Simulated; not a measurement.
# SiGeAs2Ta2, LDA: a self-consistent calculation at fixed positions

Program: an electronic-structure code (development build), plane waves with its own PAW datasets. The cell is a crystal's, with a point defect. It was generated, and needn't be a real material.

## Input

Lengths are in Å, energies in eV and positions fractional. Keys for the starting density, mixing and convergence are left out.

```yaml
crystal:
  lattice:
    - [3.55749, 0.051244, 0.004502]
    - [0.051244, 3.605447, -0.034153]
    - [0.010109, -0.07669, 7.745295]
  atoms:
    - { symbol: Si, position: [0.03238, 0.978898, 0.010244] }
    - { symbol: Ge, position: [0.444396, 0.514976, 0.008142] }
    - { symbol: As, position: [0.463929, 0.009924, 0.581319] }
    - { symbol: As, position: [0.012765, 0.459998, 0.373361] }
    - { symbol: Ta, position: [0.486597, 0.979439, 0.252338] }
    - { symbol: Ta, position: [0.973269, 0.554933, 0.732793] }
kpoints:
  mp_grid: { grid: [5, 5, 3], shift: [0.5, 0.5, 0.0] }
magnetization:
  spin_polarized: false
scf:
  occupations: { method: cold, width: 0.0147 }
  lower_state_search: "off"
hamiltonian:
  pseudopotentials: { kind: paw }
  xc: lda
basis:
  ecutwfc: 420
```

## Result

- Free energy: -33738.4957 eV per cell, -5623.0826 eV per atom (its zero depends on the PAW datasets)
- Energy extrapolated to zero smearing: -33738.4957 eV per cell
- Valence electrons: 74
- k-points at the start of the run: 38
- Spin: not polarised

Electrons near each atom are the smooth valence density's integral over a sphere (radii in Å: Si 1.40, Ge 1.40, As 1.40, Ta 1.40). The spheres may overlap, only waves up to 11 Å⁻¹ are summed, and the values aren't ionic charges.

| Atom | Electrons |
|---|---|
| Si 1 | 3.88 |
| Ge 2 | 13.57 |
| As 3 | 14.31 |
| As 4 | 14.32 |
| Ta 5 | 11.56 |
| Ta 6 | 11.15 |

Long-wave Fourier components of the smooth valence density, as its integral over the cell times exp(-iG·r), in electrons:

| h k l | d, Å | Re | Im |
|---|---|---|---|
| 0 0 1 | 7.744 | -7.01 | -4.09 |
| 0 0 2 | 3.872 | 1.94 | -1.24 |
| 0 1 0 | 3.604 | -8.13 | 1.51 |
| 1 0 0 | 3.556 | -8.26 | -6.73 |
| 0 1 -1 | 3.292 | -7.15 | 4.37 |
| 0 1 1 | 3.243 | -13.1 | 2.36 |
| 1 0 1 | 3.236 | -8.69 | 0.80 |
| 1 0 -1 | 3.228 | -5.80 | -3.19 |
| 0 1 -2 | 2.664 | -6.02 | 12.9 |
| 1 0 2 | 2.623 | -13.5 | 11.6 |
| 1 0 -2 | 2.615 | -11.1 | -20.8 |
| 0 1 2 | 2.613 | -1.43 | -16.4 |
| 0 0 3 | 2.581 | 17.4 | 1.68 |
| 1 1 0 | 2.568 | -19.1 | -1.00 |

This state isn't known to be the ground state.
